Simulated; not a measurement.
# O8As4Zn4, r2SCAN: a self-consistent calculation at fixed positions

Program: an electronic-structure code (development build), plane waves with its own PAW datasets. The cell is a known structure type with other elements put in, at an estimated volume. It was generated, and needn't be a real material.

## Input

Lengths are in Å, energies in eV and positions fractional. Keys for the starting density, mixing and convergence are left out.

```yaml
crystal:
  lattice:
    - [6.205889, 0.0, 0.0]
    - [0.0, 6.592854, 0.0]
    - [0.0, 0.0, 4.6019]
  atoms:
    - { symbol: O, position: [0.267, 0.0455, 0.25] }
    - { symbol: O, position: [0.733, 0.9545, 0.75] }
    - { symbol: O, position: [0.267, 0.4545, 0.75] }
    - { symbol: O, position: [0.733, 0.5455, 0.25] }
    - { symbol: As, position: [0.1463, 0.8635, 0.25] }
    - { symbol: As, position: [0.8537, 0.1365, 0.75] }
    - { symbol: As, position: [0.1463, 0.6365, 0.75] }
    - { symbol: As, position: [0.8537, 0.3635, 0.25] }
    - { symbol: Zn, position: [0.3615, 0.3967, 0.25] }
    - { symbol: Zn, position: [0.6385, 0.6033, 0.75] }
    - { symbol: Zn, position: [0.3615, 0.1033, 0.75] }
    - { symbol: Zn, position: [0.6385, 0.8967, 0.25] }
    - { symbol: O, position: [0.266, 0.75, 0.0] }
    - { symbol: O, position: [0.734, 0.25, 0.5] }
    - { symbol: O, position: [0.734, 0.25, 0.0] }
    - { symbol: O, position: [0.266, 0.75, 0.5] }
kpoints:
  mp_grid: { grid: [3, 3, 4], shift: [0.5, 0.0, 0.0] }
magnetization:
  spin_polarized: false
scf:
  occupations: { method: gaussian, width: 0.1162 }
  lower_state_search: "off"
hamiltonian:
  pseudopotentials: { kind: paw }
  xc: r2scan
basis:
  ecutwfc: 500
```

## Result

- Free energy: -37277.3737 eV per cell, -2329.8359 eV per atom (its zero depends on the PAW datasets)
- Energy extrapolated to zero smearing: -37277.3533 eV per cell
- Valence electrons: 156
- k-points at the start of the run: 12
- Spin: not polarised

Electrons near each atom are the smooth valence density's integral over a sphere (radii in Å: O 0.95, As 1.40, Zn 1.40). The spheres may overlap, only waves up to 11 Å⁻¹ are summed, and the values aren't ionic charges.

| Atom | Electrons |
|---|---|
| O 1 | 6.31 |
| O 2 | 6.31 |
| O 3 | 6.31 |
| O 4 | 6.31 |
| As 5 | 18.82 |
| As 6 | 18.82 |
| As 7 | 18.82 |
| As 8 | 18.82 |
| Zn 9 | 10.95 |
| Zn 10 | 10.95 |
| Zn 11 | 10.95 |
| Zn 12 | 10.95 |
| O 13 | 6.36 |
| O 14 | 6.36 |
| O 15 | 6.36 |
| O 16 | 6.36 |

Long-wave Fourier components of the smooth valence density, as its integral over the cell times exp(-iG·r), in electrons:

| h k l | d, Å | Re | Im |
|---|---|---|---|
| 1 0 0 | 6.206 | -0.13 | 0.00 |
| 1 1 0 | 4.519 | 25.4 | 0.00 |
| 1 -1 0 | 4.519 | -25.4 | 0.00 |
| 0 2 0 | 3.296 | 0.54 | 0.00 |
| 1 1 1 | 3.224 | -18.2 | 0.00 |
| 1 1 -1 | 3.224 | 18.2 | 0.00 |
| 1 -1 1 | 3.224 | -18.2 | 0.00 |
| 1 -1 -1 | 3.224 | 18.2 | 0.00 |
| 2 0 0 | 3.103 | -51.7 | 0.00 |
| 1 2 0 | 2.911 | -9.30 | 0.00 |
| 1 -2 0 | 2.911 | -9.30 | 0.00 |
| 2 1 0 | 2.808 | 44.4 | 0.00 |
| 2 -1 0 | 2.808 | -44.4 | 0.00 |
| 0 2 1 | 2.680 | 58.2 | 0.00 |

This state isn't known to be the ground state.
